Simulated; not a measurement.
# FeF6Rb2La, r2SCAN: a self-consistent calculation at fixed positions

Program: an electronic-structure code (development build), plane waves with its own PAW datasets. The cell is a known structure type with other elements put in, then strained and with its atoms displaced. It was generated, and needn't be a real material.

## Input

Lengths are in Å, energies in eV and positions fractional. Keys for the starting density, mixing and convergence are left out.

```yaml
crystal:
  lattice:
    - [-0.062624, 4.37775, 4.397926]
    - [4.431551, -0.019281, 4.354582]
    - [4.561196, 4.464051, -0.148925]
  atoms:
    - { symbol: Fe, position: [0.029732, 0.006809, 0.985455] }
    - { symbol: F, position: [0.774185, 0.192125, 0.214575] }
    - { symbol: F, position: [0.214847, 0.7836, 0.209125] }
    - { symbol: F, position: [0.229049, 0.757725, 0.779205] }
    - { symbol: F, position: [0.792926, 0.186251, 0.767905] }
    - { symbol: F, position: [0.187905, 0.223726, 0.782317] }
    - { symbol: F, position: [0.822996, 0.76905, 0.176043] }
    - { symbol: Rb, position: [0.241767, 0.22483, 0.259417] }
    - { symbol: Rb, position: [0.758205, 0.756603, 0.744022] }
    - { symbol: La, position: [0.459374, 0.510439, 0.533494] }
kpoints:
  mp_grid: { grid: [4, 4, 4], shift: [0.5, 0.5, 0.0] }
magnetization:
  spin_polarized: false
scf:
  occupations: { method: cold, width: 0.0892 }
  lower_state_search: "off"
hamiltonian:
  pseudopotentials: { kind: paw }
  xc: r2scan
basis:
  ecutwfc: 500
```

## Result

- Free energy: -22173.4493 eV per cell, -2217.3449 eV per atom (its zero depends on the PAW datasets)
- Energy extrapolated to zero smearing: -22173.4433 eV per cell
- Valence electrons: 87
- k-points at the start of the run: 32
- Spin: not polarised

Electrons near each atom are the smooth valence density's integral over a sphere (radii in Å: Fe 1.40, F 0.96, Rb 1.40, La 1.40). The spheres may overlap, only waves up to 11 Å⁻¹ are summed, and the values aren't ionic charges.

| Atom | Electrons |
|---|---|
| Fe 1 | 17.06 |
| F 2 | 6.73 |
| F 3 | 6.77 |
| F 4 | 6.75 |
| F 5 | 6.72 |
| F 6 | 6.85 |
| F 7 | 6.72 |
| Rb 8 | 7.45 |
| Rb 9 | 7.46 |
| La 10 | 8.21 |

Long-wave Fourier components of the smooth valence density, as its integral over the cell times exp(-iG·r), in electrons:

| h k l | d, Å | Re | Im |
|---|---|---|---|
| 0 0 1 | 5.300 | 15.4 | 3.53 |
| 1 0 0 | 5.165 | 17.7 | -4.58 |
| 0 1 0 | 5.102 | 16.4 | 0.81 |
| 1 1 1 | 5.071 | 13.2 | -0.62 |
| 0 1 1 | 4.524 | 21.1 | 0.20 |
| 1 1 0 | 4.447 | 22.0 | 0.42 |
| 1 0 1 | 4.429 | 21.6 | -0.05 |
| 1 0 -1 | 3.241 | 16.9 | -0.46 |
| 1 1 2 | 3.188 | 15.4 | -2.69 |
| 0 1 -1 | 3.175 | 16.0 | 2.13 |
| 1 -1 0 | 3.143 | 15.2 | 1.52 |
| 1 2 1 | 3.106 | 14.9 | -3.69 |
| 2 1 1 | 3.102 | 15.3 | -2.53 |
| 0 1 2 | 2.768 | 7.37 | 3.68 |

This state isn't known to be the ground state.
